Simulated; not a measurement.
# ZnF6Ni, PBE +U: a self-consistent calculation at fixed positions

Program: an electronic-structure code (development build), plane waves with its own PAW datasets. The cell is a known structure type with other elements put in, at an estimated volume. It was generated, and needn't be a real material.

## Input

Lengths are in Å, energies in eV and positions fractional. Keys for the starting density, mixing and convergence are left out.

```yaml
crystal:
  lattice:
    - [4.990424, 0.0, 0.0]
    - [-2.495212, 4.321835, 0.0]
    - [-2.495212, 1.440612, 4.401379]
  atoms:
    - { symbol: Zn, position: [0.5, 0.5, 0.5] }
    - { symbol: F, position: [0.421, 0.981, 0.249] }
    - { symbol: F, position: [0.019, 0.191, 0.249] }
    - { symbol: F, position: [0.809, 0.579, 0.249] }
    - { symbol: F, position: [0.579, 0.019, 0.751] }
    - { symbol: F, position: [0.981, 0.809, 0.751] }
    - { symbol: F, position: [0.191, 0.421, 0.751] }
    - { symbol: Ni, position: [0.0, 0.0, 0.0] }
kpoints:
  mp_grid: { grid: [5, 5, 4], shift: [0.0, 0.0, 0.0] }
magnetization:
  spin_polarized: true
scf:
  occupations: { method: fermi_dirac, width: 0.0753 }
hamiltonian:
  pseudopotentials: { kind: paw }
  xc: pbe
  hubbard:
    projectors: all-electron-ortho-atomic
    sites:
      - { species: Ni, l: d, u_eff: 5.83 }
      - { species: F, l: p, u_eff: 0.0 }
    v: [{ species: [Ni, F], l: [d, p], v: 1.41, r_cut: 2.28 }]
basis:
  ecutwfc: 420
```

## Result

- Free energy: -14003.2411 eV per cell, -1750.4051 eV per atom (its zero depends on the PAW datasets)
- Energy extrapolated to zero smearing: -14003.2411 eV per cell
- Valence electrons: 72
- k-points at the start of the run: 51
- Spin: collinear, with every site's spin moment under 0.01 μB

Electrons near each atom are the smooth valence density's integral over a sphere (radii in Å: Zn 1.40, F 0.96, Ni 1.38). The spheres may overlap, only waves up to 11 Å⁻¹ are summed, and the values aren't ionic charges.

| Atom | Electrons |
|---|---|
| Zn 1 | 10.69 |
| F 2 | 6.61 |
| F 3 | 6.61 |
| F 4 | 6.61 |
| F 5 | 6.61 |
| F 6 | 6.61 |
| F 7 | 6.61 |
| Ni 8 | 18.32 |

Long-wave Fourier components of the smooth valence density, as its integral over the cell times exp(-iG·r), in electrons:

| h k l | d, Å | Re | Im |
|---|---|---|---|
| 0 0 1 | 4.401 | 5.81 | 0.00 |
| 0 1 0 | 4.107 | 11.3 | 0.00 |
| 1 0 0 | 4.107 | 11.3 | 0.00 |
| 1 -1 -1 | 4.107 | 11.3 | 0.00 |
| 0 1 1 | 3.616 | 19.3 | 0.00 |
| 1 0 -1 | 3.616 | 19.3 | 0.00 |
| 1 -1 0 | 3.616 | 19.3 | 0.00 |
| 0 1 -1 | 2.623 | 23.5 | 0.00 |
| 1 -1 -2 | 2.623 | 23.5 | 0.00 |
| 1 0 1 | 2.623 | 23.5 | 0.00 |
| 1 1 0 | 2.495 | 6.75 | 0.00 |
| 1 -2 -1 | 2.495 | 6.75 | 0.00 |
| 2 -1 -1 | 2.495 | 6.75 | 0.00 |
| 0 1 2 | 2.253 | -0.14 | 0.00 |

This state isn't known to be the ground state.
